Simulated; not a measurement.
# BrAs, a composed functional: a self-consistent calculation at fixed positions

Program: an electronic-structure code (development build), plane waves with its own PAW datasets. The system is an isolated atom, molecule or cluster in a periodic box.

## Input

Lengths are in Å, energies in eV and positions fractional. Keys for the starting density, mixing and convergence are left out.

```yaml
crystal:
  lattice:
    - [11.146394, 0.0, 0.0]
    - [0.0, 11.146394, 0.0]
    - [0.0, 0.0, 11.146394]
  atoms:
    - { symbol: Br, position: [0.5, 0.5, 0.38570487], spin: 2.0 }
    - { symbol: As, position: [0.5, 0.5, 0.61429513] }
kpoints:
  mp_grid: { grid: [1, 1, 1], shift: [0, 0, 0] }
magnetization:
  spin_polarized: true
scf:
  occupations: { method: gaussian, width: 0.1872 }
hamiltonian:
  pseudopotentials: { kind: paw }
  xc:
    exchange: pbe
    correlation: pbe
    exx: { coeff: 0.342, omega: 0.247 }
basis:
  ecutwfc: 420
```

## Result

- Free energy: -7641.8870 eV per cell, -3820.9435 eV per atom (its zero depends on the PAW datasets)
- Valence electrons: 22
- k-points at the start of the run: 1
- Spin: collinear
- Total spin moment of the cell: about 2.0 μB

Electrons near each atom are the smooth valence density's integral over a sphere (radii in Å: Br 1.40, As 1.40). The spheres may overlap, only waves up to 11 Å⁻¹ are summed, and the values aren't ionic charges. The spin moments are the program's own, from other spheres that don't overlap.

| Atom | Electrons | Spin moment, μB |
|---|---|---|
| Br 1 | 5.98 | 0.03 |
| As 2 | 13.48 | 0.90 |

Long-wave Fourier components of the smooth valence density, as its integral over the cell times exp(-iG·r), in electrons:

| h k l | d, Å | Re | Im |
|---|---|---|---|
| 0 0 1 | 11.146 | -15.9 | 4.98 |
| 0 1 0 | 11.146 | -21.0 | 0.00 |
| 1 0 0 | 11.146 | -21.0 | 0.00 |
| 0 1 1 | 7.882 | 15.2 | -4.96 |
| 0 1 -1 | 7.882 | 15.2 | 4.96 |
| 1 0 1 | 7.882 | 15.2 | -4.96 |
| 1 0 -1 | 7.882 | 15.2 | 4.96 |
| 1 1 0 | 7.882 | 20.0 | 0.00 |
| 1 -1 0 | 7.882 | 20.0 | 0.00 |
| 1 1 1 | 6.435 | -14.5 | 4.94 |
| 1 1 -1 | 6.435 | -14.5 | -4.94 |
| 1 -1 1 | 6.435 | -14.5 | 4.94 |
| 1 -1 -1 | 6.435 | -14.5 | -4.94 |
| 0 0 2 | 5.573 | 2.53 | -7.36 |

This state isn't known to be the ground state.
